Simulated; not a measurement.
# Li2O3Mn, CAM-B3LYP: a self-consistent calculation at fixed positions

Program: an electronic-structure code (development build), plane waves with its own PAW datasets. The cell is a known structure type with other elements put in, at an estimated volume. It was generated, and needn't be a real material.

## Input

Lengths are in Å, energies in eV and positions fractional. Keys for the starting density, mixing and convergence are left out.

```yaml
crystal:
  lattice:
    - [0.0, 4.08141, 0.0]
    - [4.387401, -2.040705, 0.0]
    - [0.0, 0.0, -3.202802]
  atoms:
    - { symbol: Li, position: [0.6595, 0.319, 0.5] }
    - { symbol: Li, position: [0.3405, 0.681, 0.5] }
    - { symbol: O, position: [0.5, 0.0, 0.0] }
    - { symbol: O, position: [0.8569, 0.7138, 0.5] }
    - { symbol: O, position: [0.1431, 0.2862, 0.5] }
    - { symbol: Mn, position: [0.0, 0.0, 0.0], spin: 4.5 }
kpoints:
  mp_grid: { grid: [5, 4, 6], shift: [0, 0, 0] }
magnetization:
  spin_polarized: true
scf:
  occupations: { method: gaussian, width: 0.0719 }
hamiltonian:
  pseudopotentials: { kind: paw }
  xc: cam_b3lyp
basis:
  ecutwfc: 420
```

## Result

- Free energy: -6025.4806 eV per cell, -1004.2468 eV per atom (its zero depends on the PAW datasets)
- Energy extrapolated to zero smearing: -6025.4806 eV per cell
- Valence electrons: 39
- k-points at the start of the run: 44
- Spin: collinear
- Total spin moment of the cell: about 3.0 μB

Electrons near each atom are the smooth valence density's integral over a sphere (radii in Å: Li 1.40, O 0.95, Mn 1.40). The spheres may overlap, only waves up to 11 Å⁻¹ are summed, and the values aren't ionic charges. The spin moments are the program's own, from other spheres that don't overlap.

| Atom | Electrons | Spin moment, μB |
|---|---|---|
| Li 1 | 4.05 | 0.00 |
| Li 2 | 4.05 | 0.00 |
| O 3 | 5.68 | -0.01 |
| O 4 | 5.70 | -0.10 |
| O 5 | 5.70 | -0.10 |
| Mn 6 | 14.58 | 2.95 |

Long-wave Fourier components of the smooth valence density, as its integral over the cell times exp(-iG·r), in electrons:

| h k l | d, Å | Re | Im |
|---|---|---|---|
| 0 1 0 | 4.387 | 13.1 | 0.00 |
| 1 0 0 | 3.701 | 10.1 | 0.00 |
| 1 -1 0 | 3.701 | 10.1 | 0.00 |
| 0 0 1 | 3.203 | 1.68 | 0.00 |
| 0 1 1 | 2.587 | 16.6 | 0.00 |
| 0 1 -1 | 2.587 | 16.6 | 0.00 |
| 1 0 1 | 2.422 | 2.01 | 0.00 |
| 1 0 -1 | 2.422 | 2.01 | 0.00 |
| 1 -1 1 | 2.422 | 2.01 | 0.00 |
| 1 -1 -1 | 2.422 | 2.01 | 0.00 |
| 1 1 0 | 2.377 | 1.44 | 0.00 |
| 1 -2 0 | 2.377 | 1.44 | 0.00 |
| 0 2 0 | 2.194 | 3.23 | 0.00 |
| 2 -1 0 | 2.041 | 19.9 | 0.00 |

This state isn't known to be the ground state.
